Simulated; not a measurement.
# ThPb3, PBE with spin-orbit coupling: a self-consistent calculation at fixed positions

Program: an electronic-structure code (development build), plane waves with its own PAW datasets. The cell is a known structure type with other elements put in, at an estimated volume. It was generated, and needn't be a real material.

## Input

Lengths are in Å, energies in eV and positions fractional. Keys for the starting density, mixing and convergence are left out.

```yaml
crystal:
  lattice:
    - [4.948719, 0.0, 0.0]
    - [0.0, 4.948719, 0.0]
    - [0.0, 0.0, 4.948719]
  atoms:
    - { symbol: Th, position: [0.0, 0.0, 0.0] }
    - { symbol: Pb, position: [0.0, 0.5, 0.5] }
    - { symbol: Pb, position: [0.5, 0.0, 0.5] }
    - { symbol: Pb, position: [0.5, 0.5, 0.0] }
kpoints:
  mp_grid: { grid: [4, 4, 4], shift: [0.0, 0.0, 0.0] }
magnetization:
  noncollinear: true
  spin_orbit: true
scf:
  occupations: { method: fermi_dirac, width: 0.0276 }
hamiltonian:
  pseudopotentials: { kind: paw_fr }
  xc: pbe
basis:
  ecutwfc: 420
```

## Result

- Free energy: -49143.2499 eV per cell, -12285.8125 eV per atom (its zero depends on the PAW datasets)
- Energy extrapolated to zero smearing: -49143.2423 eV per cell
- Valence electrons: 54
- k-points at the start of the run: 10
- Spin: spinor wavefunctions, with every site's spin moment under 0.01 μB

Electrons near each atom are the smooth valence density's integral over a sphere (radii in Å: Th 1.40, Pb 1.40). The spheres may overlap, only waves up to 11 Å⁻¹ are summed, and the values aren't ionic charges.

| Atom | Electrons |
|---|---|
| Th 1 | 8.45 |
| Pb 2 | 12.10 |
| Pb 3 | 12.10 |
| Pb 4 | 12.10 |

Long-wave Fourier components of the smooth valence density, as its integral over the cell times exp(-iG·r), in electrons:

| h k l | d, Å | Re | Im |
|---|---|---|---|
| 0 0 1 | 4.949 | -3.29 | 0.00 |
| 0 1 0 | 4.949 | -3.29 | 0.00 |
| 1 0 0 | 4.949 | -3.29 | 0.00 |
| 0 1 1 | 3.499 | -3.80 | 0.00 |
| 0 1 -1 | 3.499 | -3.80 | 0.00 |
| 1 0 1 | 3.499 | -3.80 | 0.00 |
| 1 0 -1 | 3.499 | -3.80 | 0.00 |
| 1 1 0 | 3.499 | -3.80 | 0.00 |
| 1 -1 0 | 3.499 | -3.80 | 0.00 |
| 1 1 1 | 2.857 | 24.7 | 0.00 |
| 1 1 -1 | 2.857 | 24.7 | 0.00 |
| 1 -1 1 | 2.857 | 24.7 | 0.00 |
| 1 -1 -1 | 2.857 | 24.7 | 0.00 |
| 0 0 2 | 2.474 | 20.1 | 0.00 |

This state isn't known to be the ground state.
